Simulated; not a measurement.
# La2GeMgO6, a composed functional: a self-consistent calculation at fixed positions

Program: an electronic-structure code (development build), plane waves with its own PAW datasets. The cell is strained, with displaced atoms. It was generated, and needn't be a real material.

## Input

Lengths are in Å, energies in eV and positions fractional. Keys for the starting density, mixing and convergence are left out.

```yaml
crystal:
  lattice:
    - [2.810789, 1.610127, 4.539012]
    - [-2.821737, 1.610458, 4.545685]
    - [-0.005187, -3.301057, 4.571169]
  atoms:
    - { symbol: La, position: [0.738242, 0.780773, 0.740701] }
    - { symbol: Ge, position: [0.494267, 0.507452, 0.507469] }
    - { symbol: Mg, position: [0.973274, 0.990778, 0.029923] }
    - { symbol: O, position: [0.688, 0.250642, 0.817971] }
    - { symbol: O, position: [0.779479, 0.694073, 0.253098] }
    - { symbol: O, position: [0.261505, 0.774575, 0.694373] }
    - { symbol: O, position: [0.220049, 0.322436, 0.717375] }
    - { symbol: O, position: [0.719446, 0.206979, 0.322923] }
    - { symbol: O, position: [0.331512, 0.760293, 0.193794] }
    - { symbol: La, position: [0.261962, 0.252484, 0.244734] }
kpoints:
  mp_grid: { grid: [4, 4, 4], shift: [0.5, 0.0, 0.0] }
magnetization:
  spin_polarized: false
scf:
  occupations: { method: fermi_dirac, width: 0.0109 }
  lower_state_search: "off"
hamiltonian:
  pseudopotentials: { kind: paw }
  xc: { exchange: { slater: 0.29, rpbe: 0.71 }, correlation: vwn5 }
basis:
  ecutwfc: 420
```

## Result

- Free energy: -22173.7744 eV per cell, -2217.3774 eV per atom (its zero depends on the PAW datasets)
- Energy extrapolated to zero smearing: -22173.7744 eV per cell
- Valence electrons: 82
- k-points at the start of the run: 32
- Spin: not polarised

Electrons near each atom are the smooth valence density's integral over a sphere (radii in Å: La 1.40, Ge 1.40, Mg 1.40, O 0.95). The spheres may overlap, only waves up to 11 Å⁻¹ are summed, and the values aren't ionic charges.

| Atom | Electrons |
|---|---|
| La 1 | 8.15 |
| Ge 2 | 14.38 |
| Mg 3 | 9.66 |
| O 4 | 5.74 |
| O 5 | 5.77 |
| O 6 | 5.76 |
| O 7 | 5.74 |
| O 8 | 5.76 |
| O 9 | 5.74 |
| La 10 | 8.11 |

Long-wave Fourier components of the smooth valence density, as its integral over the cell times exp(-iG·r), in electrons:

| h k l | d, Å | Re | Im |
|---|---|---|---|
| 0 0 1 | 4.639 | -4.78 | -1.03 |
| 0 1 0 | 4.595 | -3.56 | 1.24 |
| 1 0 0 | 4.589 | -8.40 | 1.18 |
| 1 1 1 | 4.552 | -5.86 | 0.98 |
| 0 1 1 | 3.988 | 16.4 | -1.68 |
| 1 0 1 | 3.981 | 16.6 | 1.23 |
| 1 1 0 | 3.965 | 15.6 | 3.70 |
| 0 1 -1 | 2.831 | 14.6 | 2.51 |
| 1 0 -1 | 2.830 | 12.5 | 2.68 |
| 1 1 2 | 2.819 | 15.8 | 0.43 |
| 1 -1 0 | 2.816 | 13.6 | 2.86 |
| 1 2 1 | 2.793 | 15.3 | -3.88 |
| 2 1 1 | 2.788 | 15.5 | 2.93 |
| 0 1 2 | 2.416 | 8.40 | -1.46 |

This state isn't known to be the ground state.
